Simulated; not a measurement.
# Sn4Ga2Nb10, r2SCAN: a self-consistent calculation at fixed positions

Program: an electronic-structure code (development build), plane waves with its own PAW datasets. The cell is strained, with displaced atoms. It was generated, and needn't be a real material.

## Input

Lengths are in Å, energies in eV and positions fractional. Keys for the starting density, mixing and convergence are left out.

```yaml
crystal:
  lattice:
    - [-0.014553, -0.077409, 5.036515]
    - [5.203077, -5.366509, 2.582522]
    - [5.140893, 5.289772, -2.612281]
  atoms:
    - { symbol: Sn, position: [0.668234, 0.497364, 0.831895] }
    - { symbol: Sn, position: [0.201117, 0.154567, 0.500932] }
    - { symbol: Sn, position: [0.324395, 0.50282, 0.16173] }
    - { symbol: Sn, position: [0.83253, 0.827871, 0.488764] }
    - { symbol: Ga, position: [0.255889, 0.997743, 0.990705] }
    - { symbol: Ga, position: [0.764647, 0.983196, 0.00476] }
    - { symbol: Nb, position: [0.752648, 0.48691, 0.503703] }
    - { symbol: Nb, position: [0.242284, 0.511425, 0.511941] }
    - { symbol: Nb, position: [0.207666, 0.844608, 0.280745] }
    - { symbol: Nb, position: [0.070402, 0.7161, 0.852874] }
    - { symbol: Nb, position: [0.763601, 0.156356, 0.698783] }
    - { symbol: Nb, position: [0.916257, 0.303177, 0.153133] }
    - { symbol: Nb, position: [0.272895, 0.292513, 0.850905] }
    - { symbol: Nb, position: [0.448947, 0.834313, 0.710089] }
    - { symbol: Nb, position: [0.729665, 0.719907, 0.138216] }
    - { symbol: Nb, position: [0.578248, 0.126395, 0.281397] }
kpoints:
  mp_grid: { grid: [4, 3, 3], shift: [0.0, 0.0, 0.5] }
magnetization:
  spin_polarized: false
scf:
  occupations: { method: fermi_dirac }
  lower_state_search: "off"
hamiltonian:
  pseudopotentials: { kind: paw }
  xc: r2scan
basis:
  ecutwfc: 500
```

## Result

- Free energy: -77374.2206 eV per cell, -4835.8888 eV per atom (its zero depends on the PAW datasets)
- Energy extrapolated to zero smearing: -77374.0744 eV per cell
- Valence electrons: 212
- k-points at the start of the run: 19
- Spin: not polarised

Electrons near each atom are the smooth valence density's integral over a sphere (radii in Å: Sn 1.40, Ga 1.40, Nb 1.40). The spheres may overlap, only waves up to 11 Å⁻¹ are summed, and the values aren't ionic charges.

| Atom | Electrons |
|---|---|
| Sn 1 | 12.85 |
| Sn 2 | 12.73 |
| Sn 3 | 12.76 |
| Sn 4 | 12.80 |
| Ga 5 | 12.72 |
| Ga 6 | 12.83 |
| Nb 7 | 11.64 |
| Nb 8 | 11.71 |
| Nb 9 | 11.50 |
| Nb 10 | 11.48 |
| Nb 11 | 11.39 |
| Nb 12 | 11.31 |
| Nb 13 | 11.39 |
| Nb 14 | 11.45 |
| Nb 15 | 11.55 |
| Nb 16 | 11.42 |

Long-wave Fourier components of the smooth valence density, as its integral over the cell times exp(-iG·r), in electrons:

| h k l | d, Å | Re | Im |
|---|---|---|---|
| 0 1 0 | 7.449 | 4.31 | 4.36 |
| 0 0 1 | 7.340 | 5.68 | 0.64 |
| 0 1 -1 | 5.287 | 6.55 | 5.61 |
| 0 1 1 | 5.171 | 9.53 | -0.91 |
| 1 1 -1 | 4.600 | -3.22 | -0.66 |
| 1 0 -1 | 4.538 | 0.56 | 3.02 |
| 1 1 0 | 4.516 | -2.56 | 3.04 |
| 1 0 0 | 4.493 | -0.17 | 1.37 |
| 0 2 0 | 3.725 | 7.06 | 3.47 |
| 0 0 2 | 3.670 | 8.07 | -2.95 |
| 1 2 -1 | 3.493 | 6.71 | -3.95 |
| 1 1 -2 | 3.480 | -13.1 | 1.20 |
| 1 2 0 | 3.439 | -14.7 | 2.77 |
| 1 0 -2 | 3.436 | 6.65 | -3.12 |

This state isn't known to be the ground state.
